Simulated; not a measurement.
# N2Cr6, revPBE +U with spin-orbit coupling: a self-consistent calculation at fixed positions

Program: an electronic-structure code (development build), plane waves with its own PAW datasets. The cell is a known structure type with other elements put in, at an estimated volume. It was generated, and needn't be a real material.

## Input

Lengths are in Å, energies in eV and positions fractional. Keys for the starting density, mixing and convergence are left out.

```yaml
crystal:
  lattice:
    - [1.814973, 3.143621, 0.0]
    - [-3.629946, 6.287242, 0.0]
    - [0.0, 0.0, 3.842655]
  atoms:
    - { symbol: "N", position: [0.0, 0.0, 0.0] }
    - { symbol: "N", position: [0.0, 0.5, 0.0] }
    - { symbol: Cr, position: [0.0, 0.0, 0.5], spin: 3, spin_axis: [-0.03199, -0.90492, -0.42437] }
    - { symbol: Cr, position: [0.0, 0.5, 0.5], spin: 3, spin_axis: [-0.03199, -0.90492, -0.42437] }
    - { symbol: Cr, position: [0.33333, 0.16667, 0.0], spin: 3, spin_axis: [-0.03199, -0.90492, -0.42437] }
    - { symbol: Cr, position: [0.33333, 0.66667, 0.0], spin: 3, spin_axis: [-0.03199, -0.90492, -0.42437] }
    - { symbol: Cr, position: [0.66667, 0.33333, 0.0], spin: 3, spin_axis: [-0.03199, -0.90492, -0.42437] }
    - { symbol: Cr, position: [0.66667, 0.83333, 0.0], spin: 3, spin_axis: [-0.03199, -0.90492, -0.42437] }
kpoints:
  mp_grid: { grid: [6, 3, 5], shift: [0.0, 0.5, 0.5] }
magnetization:
  noncollinear: true
  spin_orbit: true
scf:
  occupations: { method: fermi_dirac }
hamiltonian:
  pseudopotentials: { kind: paw_fr }
  xc: revpbe
  hubbard:
    projectors: all-electron-ortho-atomic
    sites: [{ species: Cr, l: d, u_eff: 5.66 }]
basis:
  ecutwfc: 420
```

## Result

- Free energy: -21028.6872 eV per cell, -2628.5859 eV per atom (its zero depends on the PAW datasets)
- Energy extrapolated to zero smearing: -21028.6600 eV per cell
- Valence electrons: 94
- k-points at the start of the run: 90 (the crystal's symmetry wasn't imposed)
- Spin: spinor wavefunctions
- Total spin moment of the cell: about (0.0, 0.0, 0.0) μB

Electrons near each atom are the smooth valence density's integral over a sphere (radii in Å: N 1.02, Cr 1.40). The spheres may overlap, only waves up to 11 Å⁻¹ are summed, and the values aren't ionic charges. The spin moments are the program's own, under a smooth weight round each atom that overlaps its neighbours', so an atom can show some of a neighbour's spin and they needn't add up to the total.

| Atom | Electrons | Spin moment (x, y, z), μB |
|---|---|---|
| N 1 | 5.28 | 0.00, -0.01, 0.17 |
| N 2 | 5.28 | 0.00, 0.01, -0.17 |
| Cr 3 | 13.87 | -0.01, -0.13, 3.40 |
| Cr 4 | 13.87 | 0.02, 0.13, -3.40 |
| Cr 5 | 14.63 | -2.63, 1.24, -0.94 |
| Cr 6 | 14.63 | -2.64, 1.16, 1.01 |
| Cr 7 | 14.63 | 2.63, -1.24, 0.94 |
| Cr 8 | 14.63 | 2.64, -1.16, -1.01 |

Eigenvalues of the Hubbard occupation matrices (spin and orbital together):

- Cr 3 3d: 0.03 0.04 0.08 0.08 0.21 0.67 0.92 0.97 0.97 0.98
- Cr 4 3d: 0.03 0.04 0.08 0.08 0.21 0.67 0.92 0.97 0.97 0.98
- Cr 5 3d: 0.06 0.09 0.10 0.14 0.16 0.89 0.91 0.91 0.94 0.94
- Cr 6 3d: 0.06 0.09 0.10 0.14 0.16 0.89 0.91 0.91 0.94 0.94
- Cr 7 3d: 0.06 0.09 0.10 0.14 0.16 0.89 0.91 0.91 0.94 0.94
- Cr 8 3d: 0.06 0.09 0.10 0.14 0.16 0.89 0.91 0.91 0.94 0.94

Long-wave Fourier components of the smooth valence density, as its integral over the cell times exp(-iG·r), in electrons:

| h k l | d, Å | Re | Im |
|---|---|---|---|
| 0 0 1 | 3.843 | 29.9 | 0.00 |
| 0 2 0 | 3.144 | 7.00 | 0.00 |
| 1 0 0 | 3.144 | 6.97 | 0.00 |
| 1 2 0 | 3.144 | 6.97 | 0.00 |
| 0 2 1 | 2.433 | -26.9 | 0.00 |
| 0 2 -1 | 2.433 | -26.9 | 0.00 |
| 1 0 1 | 2.433 | -26.9 | 0.00 |
| 1 0 -1 | 2.433 | -26.9 | 0.00 |
| 1 2 1 | 2.433 | -26.9 | 0.00 |
| 1 2 -1 | 2.433 | -26.9 | 0.00 |
| 0 0 2 | 1.921 | 42.9 | 0.00 |
| 1 -2 0 | 1.815 | 39.6 | 0.00 |
| 1 4 0 | 1.815 | 39.6 | 0.00 |
| 2 2 0 | 1.815 | 39.4 | 0.00 |

This state isn't known to be the ground state.
